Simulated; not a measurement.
# SmB6, a composed functional: a self-consistent calculation at fixed positions

Program: an electronic-structure code (development build), plane waves with its own PAW datasets. The cell is a known structure type with other elements put in, at an estimated volume. It was generated, and needn't be a real material.

## Input

Lengths are in Å, energies in eV and positions fractional. Keys for the starting density, mixing and convergence are left out.

```yaml
crystal:
  lattice:
    - [4.08143293, 0.0, 0.0]
    - [0.0, 4.08143293, 0.0]
    - [0.0, 0.0, 4.08143293]
  atoms:
    - { symbol: Sm, position: [0.5, 0.5, 0.5] }
    - { symbol: B, position: [0.0, 0.0, 0.2992] }
    - { symbol: B, position: [0.0, 0.0, 0.7008] }
    - { symbol: B, position: [0.2992, 0.0, 0.0] }
    - { symbol: B, position: [0.7008, 0.0, 0.0] }
    - { symbol: B, position: [0.0, 0.2992, 0.0] }
    - { symbol: B, position: [0.0, 0.7008, 0.0] }
kpoints:
  mp_grid: { grid: [5, 5, 5], shift: [0.5, 0.5, 0.5] }
magnetization:
  spin_polarized: false
scf:
  occupations: { method: fermi_dirac, width: 0.0202 }
  lower_state_search: "off"
hamiltonian:
  pseudopotentials: { kind: paw }
  xc:
    exchange: { pbe: { weight: 1.0, kappa: 0.515, mu: 0.1578 } }
    correlation: lyp
basis:
  ecutwfc: 420
```

## Result

- Free energy: -9075.4657 eV per cell, -1296.4951 eV per atom (its zero depends on the PAW datasets)
- Energy extrapolated to zero smearing: -9075.4307 eV per cell
- Valence electrons: 34
- k-points at the start of the run: 10
- Spin: not polarised

Electrons near each atom are the smooth valence density's integral over a sphere (radii in Å: Sm 1.40, B 1.15). The spheres may overlap, only waves up to 11 Å⁻¹ are summed, and the values aren't ionic charges.

| Atom | Electrons |
|---|---|
| Sm 1 | 13.67 |
| B 2 | 3.71 |
| B 3 | 3.71 |
| B 4 | 3.71 |
| B 5 | 3.71 |
| B 6 | 3.71 |
| B 7 | 3.71 |

Long-wave Fourier components of the smooth valence density, as its integral over the cell times exp(-iG·r), in electrons:

| h k l | d, Å | Re | Im |
|---|---|---|---|
| 0 0 1 | 4.081 | -4.16 | 0.00 |
| 0 1 0 | 4.081 | -4.16 | 0.00 |
| 1 0 0 | 4.081 | -4.16 | 0.00 |
| 0 1 1 | 2.886 | 9.38 | 0.00 |
| 0 1 -1 | 2.886 | 9.38 | 0.00 |
| 1 0 1 | 2.886 | 9.38 | 0.00 |
| 1 0 -1 | 2.886 | 9.38 | 0.00 |
| 1 1 0 | 2.886 | 9.38 | 0.00 |
| 1 -1 0 | 2.886 | 9.38 | 0.00 |
| 1 1 1 | 2.356 | -8.36 | 0.00 |
| 1 1 -1 | 2.356 | -8.36 | 0.00 |
| 1 -1 1 | 2.356 | -8.36 | 0.00 |
| 1 -1 -1 | 2.356 | -8.36 | 0.00 |
| 0 0 2 | 2.041 | 6.76 | 0.00 |

A later search on this cell and these settings reached a state 16 meV per atom lower, so the state above isn't the ground state.
